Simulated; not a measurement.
# S8Mg2Sc4, PBE: a self-consistent calculation at fixed positions

Program: an electronic-structure code (development build), plane waves with its own PAW datasets. The cell is disordered. It was generated, and needn't be a real material.

## Input

Lengths are in Å, energies in eV and positions fractional. Keys for the starting density, mixing and convergence are left out.

```yaml
crystal:
  lattice:
    - [7.403955, -0.456013, -0.024752]
    - [-0.36223, 6.460858, 0.094094]
    - [-0.734393, -0.171635, 6.829066]
  atoms:
    - { symbol: S, position: [0.017809, 0.573366, 0.697853] }
    - { symbol: S, position: [0.362247, 0.174397, 0.474788] }
    - { symbol: S, position: [0.053588, 0.288477, 0.434368] }
    - { symbol: S, position: [0.25072, 0.378661, 0.887224] }
    - { symbol: S, position: [0.893351, 0.600154, 0.344328] }
    - { symbol: S, position: [0.464127, 0.540746, 0.656048] }
    - { symbol: S, position: [0.489057, 0.13619, 0.84753] }
    - { symbol: S, position: [0.825677, 0.969947, 0.35755] }
    - { symbol: Mg, position: [0.117852, 0.996505, 0.719373] }
    - { symbol: Mg, position: [0.723203, 0.286182, 0.576785] }
    - { symbol: Sc, position: [0.885875, 0.292845, 0.024869] }
    - { symbol: Sc, position: [0.495724, 0.539932, 0.232844] }
    - { symbol: Sc, position: [0.761273, 0.782775, 0.909857] }
    - { symbol: Sc, position: [0.177551, 0.877011, 0.1715] }
kpoints:
  mp_grid: { grid: [3, 3, 3], shift: [0.5, 0.0, 0.0] }
magnetization:
  spin_polarized: false
scf:
  occupations: { method: fermi_dirac }
  lower_state_search: "off"
hamiltonian:
  pseudopotentials: { kind: paw }
  xc: pbe
basis:
  ecutwfc: 420
```

## Result

- Free energy: -19609.6484 eV per cell, -1400.6892 eV per atom (its zero depends on the PAW datasets)
- Energy extrapolated to zero smearing: -19609.4609 eV per cell
- Valence electrons: 112
- k-points at the start of the run: 14
- Spin: not polarised

Electrons near each atom are the smooth valence density's integral over a sphere (radii in Å: S 1.32, Mg 1.40, Sc 1.40). The spheres may overlap, only waves up to 11 Å⁻¹ are summed, and the values aren't ionic charges.

| Atom | Electrons |
|---|---|
| S 1 | 5.22 |
| S 2 | 5.24 |
| S 3 | 5.25 |
| S 4 | 5.19 |
| S 5 | 5.25 |
| S 6 | 5.18 |
| S 7 | 5.14 |
| S 8 | 5.16 |
| Mg 9 | 8.80 |
| Mg 10 | 8.85 |
| Sc 11 | 9.27 |
| Sc 12 | 9.24 |
| Sc 13 | 9.26 |
| Sc 14 | 9.23 |

Long-wave Fourier components of the smooth valence density, as its integral over the cell times exp(-iG·r), in electrons:

| h k l | d, Å | Re | Im |
|---|---|---|---|
| 1 0 0 | 7.322 | 10.5 | 4.80 |
| 0 0 1 | 6.829 | -0.24 | 4.47 |
| 0 1 0 | 6.426 | -3.64 | -8.72 |
| 1 0 -1 | 5.292 | 2.44 | -0.33 |
| 1 -1 0 | 5.141 | 9.30 | -9.24 |
| 1 0 1 | 4.741 | 1.92 | 1.90 |
| 0 1 -1 | 4.721 | -4.90 | 5.19 |
| 0 1 1 | 4.640 | 9.75 | 13.4 |
| 1 1 0 | 4.569 | 11.2 | -6.19 |
| 1 -1 -1 | 4.238 | -0.86 | 5.63 |
| 1 -1 1 | 3.988 | 5.74 | 5.54 |
| 1 1 -1 | 3.948 | 0.48 | 6.43 |
| 1 1 1 | 3.663 | -8.96 | -9.90 |
| 2 0 0 | 3.661 | -2.22 | 1.44 |

This state isn't known to be the ground state.
